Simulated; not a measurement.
# Lu2Ge2Au2, a composed functional: a self-consistent calculation at fixed positions

Program: an electronic-structure code (development build), plane waves with its own PAW datasets. The cell is a known structure type with other elements put in, then strained and with its atoms displaced. It was generated, and needn't be a real material.

## Input

Lengths are in Å, energies in eV and positions fractional. Keys for the starting density, mixing and convergence are left out.

```yaml
crystal:
  lattice:
    - [2.231999, 3.882821, 0.005862]
    - [-2.26348, 3.900997, 0.002468]
    - [0.005394, 0.007642, 7.135775]
  atoms:
    - { symbol: Lu, position: [0.961188, 0.038317, 0.971937] }
    - { symbol: Lu, position: [0.050484, 0.980733, 0.554663] }
    - { symbol: Ge, position: [0.30038, 0.411853, 0.279157] }
    - { symbol: Ge, position: [0.628558, 0.712672, 0.817937] }
    - { symbol: Au, position: [0.373949, 0.321855, 0.68987] }
    - { symbol: Au, position: [0.69826, 0.687335, 0.204817] }
kpoints:
  mp_grid: { grid: [3, 3, 2], shift: [0, 0, 0] }
magnetization:
  spin_polarized: false
scf:
  occupations: { method: methfessel_paxton, width: 0.1264 }
hamiltonian:
  pseudopotentials: { kind: paw }
  xc: { exchange: pbe, correlation: pbe, exx: { coeff: 0.31 } }
basis:
  ecutwfc: 420
```

## Result

The hybrid ran on the mesh above. Its free energy and density were then corrected to a 5×5×3 mesh, by adding the change that a PBE run showed between the two meshes.

- Free energy: -64352.9810 eV per cell, -10725.4968 eV per atom (its zero depends on the PAW datasets)
- Valence electrons: 116
- k-points at the start of the run: 10
- Spin: not polarised

Electrons near each atom are the smooth valence density's integral over a sphere (radii in Å: Lu 1.40, Ge 1.40, Au 1.40). The spheres may overlap, only waves up to 11 Å⁻¹ are summed, and the values aren't ionic charges.

| Atom | Electrons |
|---|---|
| Lu 1 | 22.85 |
| Lu 2 | 22.90 |
| Ge 3 | 12.97 |
| Ge 4 | 13.16 |
| Au 5 | 18.10 |
| Au 6 | 18.01 |

Long-wave Fourier components of the smooth valence density, as the integral over the cell of the density times exp(-iG·r), in electrons:

| h k l | d, Å | Re | Im |
|---|---|---|---|
| 0 0 1 | 7.136 | 2.44 | 10.3 |
| 0 1 0 | 3.906 | 14.8 | 3.03 |
| 1 1 0 | 3.892 | 14.6 | 1.71 |
| 1 0 0 | 3.879 | 11.9 | -0.50 |
| 0 0 2 | 3.568 | -5.81 | -10.0 |
| 0 1 -1 | 3.427 | -6.17 | -8.86 |
| 0 1 1 | 3.426 | 9.64 | 21.8 |
| 1 1 1 | 3.420 | -2.47 | 2.99 |
| 1 1 -1 | 3.414 | -1.38 | -20.9 |
| 1 0 1 | 3.412 | 6.05 | 22.8 |
| 1 0 -1 | 3.405 | -4.11 | 20.4 |
| 0 1 -2 | 2.635 | 45.1 | -0.88 |
| 0 1 2 | 2.634 | 37.7 | -8.39 |
| 1 1 2 | 2.633 | 44.4 | -9.07 |

This state isn't known to be the ground state.
